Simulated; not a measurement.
# Cu4F4, PBE +U: a self-consistent calculation at fixed positions

Program: an electronic-structure code (development build), plane waves with its own PAW datasets. The cell is strained, with displaced atoms. It was generated, and needn't be a real material.

## Input

Lengths are in Å, energies in eV and positions fractional. Keys for the starting density, mixing and convergence are left out.

```yaml
crystal:
  lattice:
    - [-2.129878, 0.057966, 2.174975]
    - [2.266706, -4.292184, 2.195871]
    - [2.136604, 4.278014, 2.297633]
  atoms:
    - { symbol: Cu, position: [0.981, 0.996501, 0.997082] }
    - { symbol: Cu, position: [0.987309, 0.500024, 0.488076] }
    - { symbol: Cu, position: [0.512175, 0.998016, 0.496965] }
    - { symbol: Cu, position: [0.492079, 0.502819, 0.000552] }
    - { symbol: F, position: [0.000856, 0.112209, 0.375934] }
    - { symbol: F, position: [0.010605, 0.626903, 0.875451] }
    - { symbol: F, position: [0.501271, 0.124841, 0.875971] }
    - { symbol: F, position: [0.500361, 0.628063, 0.378587] }
kpoints:
  mp_grid: { grid: [6, 4, 4], shift: [0.5, 0.5, 0.0] }
magnetization:
  spin_polarized: false
scf:
  occupations: { method: gaussian, width: 0.0126 }
hamiltonian:
  pseudopotentials: { kind: paw }
  xc: pbe
  hubbard:
    projectors: all-electron-ortho-atomic
    sites: [{ species: Cu, l: d, u_eff: 3.81 }]
basis:
  ecutwfc: 420
```

## Result

- Free energy: -29724.2440 eV per cell, -3715.5305 eV per atom (its zero depends on the PAW datasets)
- Energy extrapolated to zero smearing: -29724.2440 eV per cell
- Valence electrons: 104
- k-points at the start of the run: 48
- Spin: not polarised

Electrons near each atom are the smooth valence density's integral over a sphere (radii in Å: Cu 1.40, F 0.96). The spheres may overlap, only waves up to 11 Å⁻¹ are summed, and the values aren't ionic charges.

| Atom | Electrons |
|---|---|
| Cu 1 | 19.58 |
| Cu 2 | 19.49 |
| Cu 3 | 19.78 |
| Cu 4 | 19.52 |
| F 5 | 6.86 |
| F 6 | 6.84 |
| F 7 | 6.84 |
| F 8 | 6.86 |

Eigenvalues of the Hubbard occupation matrices (for one spin):

- Cu 1 3d: 0.98 0.98 0.99 1.00 1.00
- Cu 2 3d: 0.98 0.98 0.99 1.00 1.00
- Cu 3 3d: 0.97 0.98 0.99 1.00 1.00
- Cu 4 3d: 0.98 0.98 0.99 1.00 1.00

Long-wave Fourier components of the smooth valence density, as its integral over the cell times exp(-iG·r), in electrons:

| h k l | d, Å | Re | Im |
|---|---|---|---|
| 0 1 0 | 5.082 | 0.51 | 1.41 |
| 0 0 1 | 5.057 | -0.02 | -1.26 |
| 0 1 -1 | 4.283 | -0.46 | -0.85 |
| 0 1 1 | 3.145 | -0.05 | 0.98 |
| 1 0 0 | 3.042 | -0.10 | 3.00 |
| 1 0 1 | 2.653 | 0.25 | -1.93 |
| 1 -1 0 | 2.617 | 0.01 | 2.37 |
| 0 2 -1 | 2.605 | -0.59 | 1.40 |
| 1 1 0 | 2.603 | 0.39 | 2.65 |
| 0 1 -2 | 2.595 | 0.46 | 1.35 |
| 1 0 -1 | 2.563 | -0.26 | -0.85 |
| 0 2 0 | 2.541 | 54.5 | -19.0 |
| 0 0 2 | 2.529 | 54.1 | 22.4 |
| 1 -1 1 | 2.526 | 52.8 | -15.9 |

This state isn't known to be the ground state.
